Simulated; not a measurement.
# CePb3Pd4As4P4, PBE: a self-consistent calculation at fixed positions

Program: an electronic-structure code (development build), plane waves with its own PAW datasets. The cell is a stack of two films. It was generated, and needn't be a real material.

## Input

Lengths are in Å, energies in eV and positions fractional. Keys for the starting density, mixing and convergence are left out.

```yaml
crystal:
  lattice:
    - [5.234906, 0.026495, 0.024407]
    - [0.031496, 6.221821, 0.025052]
    - [0.046467, 0.040122, 9.885063]
  atoms:
    - { symbol: Ce, position: [0.334246, 0.832915, 0.084681] }
    - { symbol: Pb, position: [0.886327, 0.584376, 0.249658] }
    - { symbol: Pb, position: [0.863946, 0.078266, 0.246661] }
    - { symbol: Pb, position: [0.397271, 0.337163, 0.102691] }
    - { symbol: Pd, position: [0.759035, 0.756694, 0.796522] }
    - { symbol: Pd, position: [0.750984, 0.222223, 0.504501] }
    - { symbol: Pd, position: [0.301978, 0.785756, 0.529591] }
    - { symbol: Pd, position: [0.24337, 0.223099, 0.789725] }
    - { symbol: As, position: [0.323531, 0.357492, 0.59645] }
    - { symbol: As, position: [0.120122, 0.875037, 0.737839] }
    - { symbol: As, position: [0.684725, 0.122916, 0.874827] }
    - { symbol: As, position: [0.871557, 0.669698, 0.45235] }
    - { symbol: P, position: [0.147651, 0.130733, 0.441516] }
    - { symbol: P, position: [0.350479, 0.685542, 0.866103] }
    - { symbol: P, position: [0.870181, 0.370183, 0.724627] }
    - { symbol: P, position: [0.645914, 0.887369, 0.583286] }
kpoints:
  mp_grid: { grid: [4, 3, 2], shift: [0.0, 0.5, 0.5] }
magnetization:
  spin_polarized: false
scf:
  occupations: { method: fermi_dirac }
  lower_state_search: "off"
hamiltonian:
  pseudopotentials: { kind: paw }
  xc: pbe
basis:
  ecutwfc: 420
```

## Result

- Free energy: -92626.0633 eV per cell, -5789.1290 eV per atom (its zero depends on the PAW datasets)
- Energy extrapolated to zero smearing: -92625.8719 eV per cell
- Valence electrons: 206
- k-points at the start of the run: 12
- Spin: not polarised

Electrons near each atom are the smooth valence density's integral over a sphere (radii in Å: Ce 1.40, Pb 1.40, Pd 1.40, As 1.40, P 1.39). The spheres may overlap, only waves up to 11 Å⁻¹ are summed, and the values aren't ionic charges.

| Atom | Electrons |
|---|---|
| Ce 1 | 9.57 |
| Pb 2 | 12.55 |
| Pb 3 | 12.21 |
| Pb 4 | 12.06 |
| Pd 5 | 17.92 |
| Pd 6 | 17.69 |
| Pd 7 | 17.91 |
| Pd 8 | 17.90 |
| As 9 | 14.55 |
| As 10 | 15.06 |
| As 11 | 14.19 |
| As 12 | 14.87 |
| P 13 | 4.92 |
| P 14 | 5.20 |
| P 15 | 4.76 |
| P 16 | 5.64 |

Long-wave Fourier components of the smooth valence density, as its integral over the cell times exp(-iG·r), in electrons:

| h k l | d, Å | Re | Im |
|---|---|---|---|
| 0 0 1 | 9.884 | -27.1 | 34.3 |
| 0 1 0 | 6.221 | 14.1 | 0.27 |
| 0 1 1 | 5.284 | 7.48 | 8.16 |
| 0 1 -1 | 5.246 | 6.83 | -21.6 |
| 1 0 0 | 5.234 | 6.86 | 2.85 |
| 0 0 2 | 4.942 | -8.24 | -0.97 |
| 1 0 1 | 4.644 | 2.22 | -12.1 |
| 1 0 -1 | 4.608 | -31.1 | 4.65 |
| 1 1 0 | 4.025 | -0.59 | 18.1 |
| 1 -1 0 | 3.986 | 4.46 | -12.3 |
| 0 1 2 | 3.885 | -13.3 | 9.22 |
| 0 1 -2 | 3.855 | -3.20 | -13.5 |
| 1 1 1 | 3.744 | -12.8 | -2.82 |
| 1 1 -1 | 3.712 | -4.63 | 13.0 |

This state isn't known to be the ground state.
